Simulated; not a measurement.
# TmMo6Ge6, r2SCAN: a self-consistent calculation at fixed positions

Program: an electronic-structure code (development build), plane waves with its own PAW datasets. The cell is a known structure type with other elements put in, at an estimated volume. It was generated, and needn't be a real material.

## Input

Lengths are in Å, energies in eV and positions fractional. Keys for the starting density, mixing and convergence are left out.

```yaml
crystal:
  lattice:
    - [5.320742, 0.0, 0.0]
    - [-2.660371, 4.607899, 0.0]
    - [0.0, 0.0, 8.311119]
  atoms:
    - { symbol: Tm, position: [0.0, 0.0, 0.0] }
    - { symbol: Mo, position: [0.5, 0.0, 0.249] }
    - { symbol: Mo, position: [0.5, 0.5, 0.249] }
    - { symbol: Mo, position: [0.0, 0.5, 0.249] }
    - { symbol: Mo, position: [0.0, 0.5, 0.751] }
    - { symbol: Mo, position: [0.5, 0.5, 0.751] }
    - { symbol: Mo, position: [0.5, 0.0, 0.751] }
    - { symbol: Ge, position: [0.3333, 0.6667, 0.5] }
    - { symbol: Ge, position: [0.6666, 0.3333, 0.5] }
    - { symbol: Ge, position: [0.3333, 0.6667, 0.0] }
    - { symbol: Ge, position: [0.6666, 0.3333, 0.0] }
    - { symbol: Ge, position: [0.0, 0.0, 0.3487] }
    - { symbol: Ge, position: [0.0, 0.0, 0.6513] }
kpoints:
  mp_grid: { grid: [4, 4, 2], shift: [0.0, 0.0, 0.5] }
magnetization:
  spin_polarized: false
scf:
  occupations: { method: fermi_dirac, width: 0.12 }
hamiltonian:
  pseudopotentials: { kind: paw }
  xc: r2scan
basis:
  ecutwfc: 500
```

## Result

- Free energy: -68547.1843 eV per cell, -5272.8603 eV per atom (its zero depends on the PAW datasets)
- Energy extrapolated to zero smearing: -68546.8940 eV per cell
- Valence electrons: 191
- k-points at the start of the run: 16 (the crystal's symmetry wasn't imposed)
- Spin: not polarised

Electrons near each atom are the smooth valence density's integral over a sphere (radii in Å: Tm 1.40, Mo 1.40, Ge 1.40). The spheres may overlap, only waves up to 11 Å⁻¹ are summed, and the values aren't ionic charges.

| Atom | Electrons |
|---|---|
| Tm 1 | 20.97 |
| Mo 2 | 13.04 |
| Mo 3 | 13.04 |
| Mo 4 | 13.04 |
| Mo 5 | 13.04 |
| Mo 6 | 13.04 |
| Mo 7 | 13.04 |
| Ge 8 | 13.35 |
| Ge 9 | 13.35 |
| Ge 10 | 13.54 |
| Ge 11 | 13.54 |
| Ge 12 | 13.18 |
| Ge 13 | 13.18 |

Long-wave Fourier components of the smooth valence density, as its integral over the cell times exp(-iG·r), in electrons:

| h k l | d, Å | Re | Im |
|---|---|---|---|
| 0 0 1 | 8.311 | 6.78 | 0.00 |
| 0 1 0 | 4.608 | -2.22 | 0.00 |
| 1 0 0 | 4.608 | -2.23 | -0.01 |
| 1 -1 0 | 4.608 | -2.23 | -0.01 |
| 0 0 2 | 4.156 | -4.42 | 0.00 |
| 0 1 1 | 4.030 | 5.07 | 0.00 |
| 0 1 -1 | 4.030 | 5.07 | 0.00 |
| 1 0 1 | 4.030 | 5.07 | 0.00 |
| 1 0 -1 | 4.030 | 5.07 | 0.00 |
| 1 -1 1 | 4.030 | 5.07 | 0.00 |
| 1 -1 -1 | 4.030 | 5.07 | 0.00 |
| 0 1 2 | 3.086 | 5.91 | 0.00 |
| 0 1 -2 | 3.086 | 5.91 | 0.00 |
| 1 0 2 | 3.086 | 5.90 | -0.01 |

This state isn't known to be the ground state.
